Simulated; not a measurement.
# Br6B2, PBE: a self-consistent calculation at fixed positions

Program: an electronic-structure code (development build), plane waves with its own PAW datasets. The cell is a known structure type with other elements put in, at an estimated volume. It was generated, and needn't be a real material.

## Input

Lengths are in Å, energies in eV and positions fractional. Keys for the starting density, mixing and convergence are left out.

```yaml
crystal:
  lattice:
    - [3.224444, 5.584897, 0.0]
    - [-3.224444, 5.584897, 0.0]
    - [0.0, 0.0, 6.947405]
  atoms:
    - { symbol: Br, position: [0.0455, 0.3308, 0.25] }
    - { symbol: Br, position: [0.6692, 0.3763, 0.75] }
    - { symbol: Br, position: [0.6237, 0.0455, 0.25] }
    - { symbol: Br, position: [0.9545, 0.6692, 0.75] }
    - { symbol: Br, position: [0.3308, 0.6237, 0.25] }
    - { symbol: Br, position: [0.3763, 0.9545, 0.75] }
    - { symbol: B, position: [0.3333, 0.3334, 0.25] }
    - { symbol: B, position: [0.6666, 0.6667, 0.75] }
kpoints:
  mp_grid: { grid: [3, 3, 3], shift: [0.0, 0.0, 0.5] }
magnetization:
  spin_polarized: false
scf:
  occupations: { method: cold, width: 0.0231 }
  lower_state_search: "off"
hamiltonian:
  pseudopotentials: { kind: paw }
  xc: pbe
basis:
  ecutwfc: 420
```

## Result

- Free energy: -17014.8103 eV per cell, -2126.8513 eV per atom (its zero depends on the PAW datasets)
- Energy extrapolated to zero smearing: -17014.8103 eV per cell
- Valence electrons: 48
- k-points at the start of the run: 10
- Spin: not polarised

Electrons near each atom are the smooth valence density's integral over a sphere (radii in Å: Br 1.40, B 1.15). The spheres may overlap, only waves up to 11 Å⁻¹ are summed, and the values aren't ionic charges.

| Atom | Electrons |
|---|---|
| Br 1 | 6.24 |
| Br 2 | 6.24 |
| Br 3 | 6.24 |
| Br 4 | 6.24 |
| Br 5 | 6.24 |
| Br 6 | 6.24 |
| B 7 | 3.28 |
| B 8 | 3.28 |

Long-wave Fourier components of the smooth valence density, as its integral over the cell times exp(-iG·r), in electrons:

| h k l | d, Å | Re | Im |
|---|---|---|---|
| 0 1 0 | 5.585 | -4.83 | 0.00 |
| 1 0 0 | 5.585 | -4.83 | 0.00 |
| 1 1 0 | 5.585 | -4.83 | 0.00 |
| 0 1 1 | 4.353 | -7.49 | 0.00 |
| 0 1 -1 | 4.353 | 7.49 | 0.00 |
| 1 0 1 | 4.353 | -7.49 | 0.00 |
| 1 0 -1 | 4.353 | 7.49 | 0.00 |
| 1 1 1 | 4.353 | 7.49 | 0.00 |
| 1 1 -1 | 4.353 | -7.49 | 0.00 |
| 0 0 2 | 3.474 | -24.5 | 0.00 |
| 1 -1 0 | 3.224 | -6.04 | 0.00 |
| 1 2 0 | 3.224 | -6.04 | 0.00 |
| 2 1 0 | 3.224 | -6.04 | 0.00 |
| 0 1 2 | 2.950 | 2.63 | 0.00 |

This state isn't known to be the ground state.
